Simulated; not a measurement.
# Rh3EuB, PBE: a self-consistent calculation at fixed positions

Program: an electronic-structure code (development build), plane waves with its own PAW datasets. The cell matches entry 1511116 of the Crystallography Open Database, at 0.974 times its volume per atom.

## Input

Lengths are in Å, energies in eV and positions fractional. Keys for the starting density, mixing and convergence are left out.

```yaml
crystal:
  lattice:
    - [4.151952, 0.0, 0.0]
    - [0.0, 4.151952, 0.0]
    - [0.0, 0.0, 4.151952]
  atoms:
    - { symbol: Rh, position: [0.0, 0.5, 0.5] }
    - { symbol: Rh, position: [0.5, 0.0, 0.5] }
    - { symbol: Rh, position: [0.5, 0.5, 0.0] }
    - { symbol: Eu, position: [0.0, 0.0, 0.0] }
    - { symbol: B, position: [0.5, 0.5, 0.5] }
kpoints:
  mp_grid: { grid: [4, 4, 4], shift: [0.0, 0.0, 0.0] }
magnetization:
  spin_polarized: false
scf:
  occupations: { method: fermi_dirac }
  lower_state_search: "off"
hamiltonian:
  pseudopotentials: { kind: paw }
  xc: pbe
basis:
  ecutwfc: 420
```

## Result

- Free energy: -28127.6588 eV per cell, -5625.5318 eV per atom (its zero depends on the PAW datasets)
- Energy extrapolated to zero smearing: -28127.1924 eV per cell
- Valence electrons: 71
- k-points at the start of the run: 10
- Spin: not polarised

Electrons near each atom are the smooth valence density's integral over a sphere (radii in Å: Rh 1.40, Eu 1.40, B 1.15). The spheres may overlap, only waves up to 11 Å⁻¹ are summed, and the values aren't ionic charges.

| Atom | Electrons |
|---|---|
| Rh 1 | 16.53 |
| Rh 2 | 16.53 |
| Rh 3 | 16.53 |
| Eu 4 | 14.93 |
| B 5 | 3.51 |

Long-wave Fourier components of the smooth valence density, as its integral over the cell times exp(-iG·r), in electrons:

| h k l | d, Å | Re | Im |
|---|---|---|---|
| 0 0 1 | 4.152 | -2.96 | 0.00 |
| 0 1 0 | 4.152 | -2.96 | 0.00 |
| 1 0 0 | 4.152 | -2.96 | 0.00 |
| 0 1 1 | 2.936 | 0.17 | 0.00 |
| 0 1 -1 | 2.936 | 0.17 | 0.00 |
| 1 0 1 | 2.936 | 0.17 | 0.00 |
| 1 0 -1 | 2.936 | 0.17 | 0.00 |
| 1 1 0 | 2.936 | 0.17 | 0.00 |
| 1 -1 0 | 2.936 | 0.17 | 0.00 |
| 1 1 1 | 2.397 | 32.2 | 0.00 |
| 1 1 -1 | 2.397 | 32.2 | 0.00 |
| 1 -1 1 | 2.397 | 32.2 | 0.00 |
| 1 -1 -1 | 2.397 | 32.2 | 0.00 |
| 0 0 2 | 2.076 | 27.8 | 0.00 |

This state isn't known to be the ground state.
